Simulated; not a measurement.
# Al2V4O8, PBE: a self-consistent calculation at fixed positions

Program: an electronic-structure code (development build), plane waves with its own PAW datasets. The cell matches entry 9012337 of the Crystallography Open Database, at 1.045 times its volume per atom.

## Input

Lengths are in Å, energies in eV and positions fractional. Keys for the starting density, mixing and convergence are left out.

```yaml
crystal:
  lattice:
    - [0.0, 4.15652256, 4.15652256]
    - [4.15652256, 0.0, 4.15652256]
    - [4.15652256, 4.15652256, 0.0]
  atoms:
    - { symbol: Al, position: [0.0, 0.0, 0.0] }
    - { symbol: Al, position: [0.25, 0.25, 0.25] }
    - { symbol: V, position: [0.625, 0.625, 0.625] }
    - { symbol: V, position: [0.125, 0.625, 0.625] }
    - { symbol: V, position: [0.625, 0.625, 0.125] }
    - { symbol: V, position: [0.625, 0.125, 0.625] }
    - { symbol: O, position: [0.376, 0.376, 0.376] }
    - { symbol: O, position: [0.378, 0.874, 0.874] }
    - { symbol: O, position: [0.376, 0.376, 0.872] }
    - { symbol: O, position: [0.874, 0.378, 0.874] }
    - { symbol: O, position: [0.872, 0.376, 0.376] }
    - { symbol: O, position: [0.874, 0.874, 0.874] }
    - { symbol: O, position: [0.376, 0.872, 0.376] }
    - { symbol: O, position: [0.874, 0.874, 0.378] }
kpoints:
  mp_grid: { grid: [4, 4, 4], shift: [0.0, 0.0, 0.0] }
magnetization:
  spin_polarized: true
scf:
  occupations: { method: methfessel_paxton, width: 0.2056 }
hamiltonian:
  pseudopotentials: { kind: paw }
  xc: pbe
basis:
  ecutwfc: 420
```

## Result

- Free energy: -17277.9624 eV per cell, -1234.1402 eV per atom (its zero depends on the PAW datasets)
- Energy extrapolated to zero smearing: -17277.9650 eV per cell
- Valence electrons: 106
- k-points at the start of the run: 36 (the crystal's symmetry wasn't imposed)
- Spin: collinear
- Total spin moment of the cell: about 0.0 μB

Electrons near each atom are the smooth valence density's integral over a sphere (radii in Å: Al 1.40, V 1.40, O 0.95). The spheres may overlap, only waves up to 11 Å⁻¹ are summed, and the values aren't ionic charges. The spin moments are the program's own, from other spheres that don't overlap.

| Atom | Electrons | Spin moment, μB |
|---|---|---|
| Al 1 | 3.78 | 0.00 |
| Al 2 | 3.78 | 0.00 |
| V 3 | 12.65 | -1.64 |
| V 4 | 12.65 | -1.64 |
| V 5 | 12.65 | 1.64 |
| V 6 | 12.65 | 1.64 |
| O 7 | 5.80 | 0.00 |
| O 8 | 5.80 | 0.00 |
| O 9 | 5.80 | 0.00 |
| O 10 | 5.80 | 0.00 |
| O 11 | 5.80 | 0.00 |
| O 12 | 5.80 | 0.00 |
| O 13 | 5.80 | 0.00 |
| O 14 | 5.80 | 0.00 |

Long-wave Fourier components of the smooth valence density, as its integral over the cell times exp(-iG·r), in electrons:

| h k l | d, Å | Re | Im |
|---|---|---|---|
| 0 0 1 | 4.800 | -13.8 | 13.8 |
| 0 1 0 | 4.800 | -13.8 | 13.8 |
| 1 0 0 | 4.800 | -13.8 | 13.8 |
| 1 1 1 | 4.800 | -13.8 | -13.8 |
| 1 2 1 | 2.939 | 0.76 | 0.00 |
| 2 1 1 | 2.939 | 0.75 | 0.00 |
| 0 1 -1 | 2.939 | 0.75 | 0.00 |
| 1 0 -1 | 2.939 | 0.76 | 0.00 |
| 1 1 2 | 2.939 | 0.76 | 0.00 |
| 1 -1 0 | 2.939 | 0.76 | 0.00 |
| 0 1 2 | 2.506 | 10.3 | 10.3 |
| 0 2 1 | 2.506 | 10.3 | 10.3 |
| 1 0 2 | 2.506 | 10.4 | 10.4 |
| 1 1 -1 | 2.506 | 10.4 | -10.4 |

This state isn't known to be the ground state.
